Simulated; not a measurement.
# Ir3Ti, PBEsol with spin-orbit coupling: a self-consistent calculation at fixed positions

Program: an electronic-structure code (development build), plane waves with its own PAW datasets. The cell is strained, with displaced atoms. It was generated, and needn't be a real material.

## Input

Lengths are in Å, energies in eV and positions fractional. Keys for the starting density, mixing and convergence are left out.

```yaml
crystal:
  lattice:
    - [3.906158, 0.021192, -0.008988]
    - [0.021192, 3.86571, -0.057634]
    - [-0.008988, -0.057634, 3.723941]
  atoms:
    - { symbol: Ir, position: [0.006763, 0.45974, 0.548602], spin: 1, spin_axis: [-0.00241, -0.01547, 0.99988] }
    - { symbol: Ir, position: [0.484819, 0.016456, 0.494743], spin: 1, spin_axis: [-0.00241, -0.01547, 0.99988] }
    - { symbol: Ir, position: [0.498349, 0.506302, 0.99747], spin: 1, spin_axis: [-0.00241, -0.01547, 0.99988] }
    - { symbol: Ti, position: [0.993767, 0.004258, 0.994035], spin: 1, spin_axis: [-0.00241, -0.01547, 0.99988] }
kpoints:
  mp_grid: { grid: [5, 5, 5], shift: [0.5, 0.5, 0.0] }
magnetization:
  noncollinear: true
  spin_orbit: true
scf:
  occupations: { method: fermi_dirac, width: 0.0691 }
hamiltonian:
  pseudopotentials: { kind: paw_fr }
  xc: pbesol
basis:
  ecutwfc: 420
```

## Result

- Free energy: -37967.1317 eV per cell, -9491.7829 eV per atom (its zero depends on the PAW datasets)
- Energy extrapolated to zero smearing: -37967.1120 eV per cell
- Valence electrons: 63
- k-points at the start of the run: 125
- Spin: spinor wavefunctions, with every site's spin moment under 0.01 μB

Electrons near each atom are the smooth valence density's integral over a sphere (radii in Å: Ir 1.40, Ti 1.40). The spheres may overlap, only waves up to 11 Å⁻¹ are summed, and the values aren't ionic charges.

| Atom | Electrons |
|---|---|
| Ir 1 | 16.35 |
| Ir 2 | 16.29 |
| Ir 3 | 16.29 |
| Ti 4 | 11.45 |

Long-wave Fourier components of the smooth valence density, as the integral over the cell of the density times exp(-iG·r), in electrons:

| h k l | d, Å | Re | Im |
|---|---|---|---|
| 1 0 0 | 3.906 | -3.43 | -1.47 |
| 0 1 0 | 3.864 | -3.10 | -4.07 |
| 0 0 1 | 3.723 | -2.76 | 3.70 |
| 1 1 0 | 2.762 | -2.11 | -2.04 |
| 1 -1 0 | 2.732 | -1.72 | 1.76 |
| 0 1 -1 | 2.723 | -3.52 | 6.03 |
| 1 0 -1 | 2.701 | -1.91 | -1.72 |
| 1 0 1 | 2.689 | -1.75 | 4.45 |
| 0 1 1 | 2.641 | -2.10 | 0.43 |
| 1 1 -1 | 2.245 | 25.1 | 2.65 |
| 1 -1 1 | 2.222 | 24.2 | -1.26 |
| 1 1 1 | 2.192 | 25.1 | -0.28 |
| 1 -1 -1 | 2.184 | 24.9 | 1.52 |
| 2 0 0 | 1.953 | 20.7 | 1.03 |

This state isn't known to be the ground state.
